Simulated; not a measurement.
# B2Cd2Br2Cl4, r2SCAN: a self-consistent calculation at fixed positions

Program: an electronic-structure code (development build), plane waves with its own PAW datasets. The cell is a known structure type with other elements put in, at an estimated volume. It was generated, and needn't be a real material.

## Input

Lengths are in Å, energies in eV and positions fractional. Keys for the starting density, mixing and convergence are left out.

```yaml
crystal:
  lattice:
    - [0.0, 3.819973, 0.0]
    - [6.28629, -1.909986, 0.0]
    - [0.181864, 0.0, -9.386376]
  atoms:
    - { symbol: B, position: [0.28673, 0.57346, 0.31185] }
    - { symbol: B, position: [0.71327, 0.42654, 0.68815] }
    - { symbol: Cd, position: [0.0, 0.0, 0.0] }
    - { symbol: Cd, position: [0.0, 0.0, 0.5] }
    - { symbol: Br, position: [0.36487, 0.72974, 0.92411] }
    - { symbol: Br, position: [0.63513, 0.27026, 0.07589] }
    - { symbol: Cl, position: [0.35424, 0.70848, 0.54971] }
    - { symbol: Cl, position: [0.64576, 0.29152, 0.45029] }
    - { symbol: Cl, position: [0.91539, 0.83078, 0.25877] }
    - { symbol: Cl, position: [0.08461, 0.16922, 0.74123] }
kpoints:
  mp_grid: { grid: [5, 3, 2], shift: [0.0, 0.5, 0.5] }
magnetization:
  spin_polarized: false
scf:
  occupations: { method: cold, width: 0.2708 }
  lower_state_search: "off"
hamiltonian:
  pseudopotentials: { kind: paw }
  xc: r2scan
basis:
  ecutwfc: 500
```

## Result

- Free energy: -26770.1156 eV per cell, -2677.0116 eV per atom (its zero depends on the PAW datasets)
- Energy extrapolated to zero smearing: -26770.1156 eV per cell
- Valence electrons: 88
- k-points at the start of the run: 15
- Spin: not polarised

Electrons near each atom are the smooth valence density's integral over a sphere (radii in Å: B 1.15, Cd 1.40, Br 1.40, Cl 1.28). The spheres may overlap, only waves up to 11 Å⁻¹ are summed, and the values aren't ionic charges.

| Atom | Electrons |
|---|---|
| B 1 | 1.90 |
| B 2 | 1.90 |
| Cd 3 | 18.69 |
| Cd 4 | 18.60 |
| Br 5 | 6.13 |
| Br 6 | 6.13 |
| Cl 7 | 6.20 |
| Cl 8 | 6.20 |
| Cl 9 | 6.22 |
| Cl 10 | 6.22 |

Long-wave Fourier components of the smooth valence density, as its integral over the cell times exp(-iG·r), in electrons:

| h k l | d, Å | Re | Im |
|---|---|---|---|
| 0 0 1 | 9.386 | -3.58 | 0.00 |
| 0 1 0 | 6.285 | 32.8 | 0.00 |
| 0 1 1 | 5.270 | 5.89 | 0.00 |
| 0 1 -1 | 5.176 | -0.53 | 0.00 |
| 0 0 2 | 4.693 | 34.1 | 0.00 |
| 0 1 2 | 3.796 | 22.4 | 0.00 |
| 0 1 -2 | 3.726 | 28.8 | 0.00 |
| 1 0 0 | 3.655 | 26.3 | 0.00 |
| 1 -1 0 | 3.655 | 26.3 | 0.00 |
| 1 0 1 | 3.412 | 6.43 | 0.00 |
| 1 -1 -1 | 3.412 | 6.43 | 0.00 |
| 1 0 -1 | 3.399 | -5.66 | 0.00 |
| 1 -1 1 | 3.399 | -5.66 | 0.00 |
| 0 2 0 | 3.143 | 12.8 | 0.00 |

This state isn't known to be the ground state.
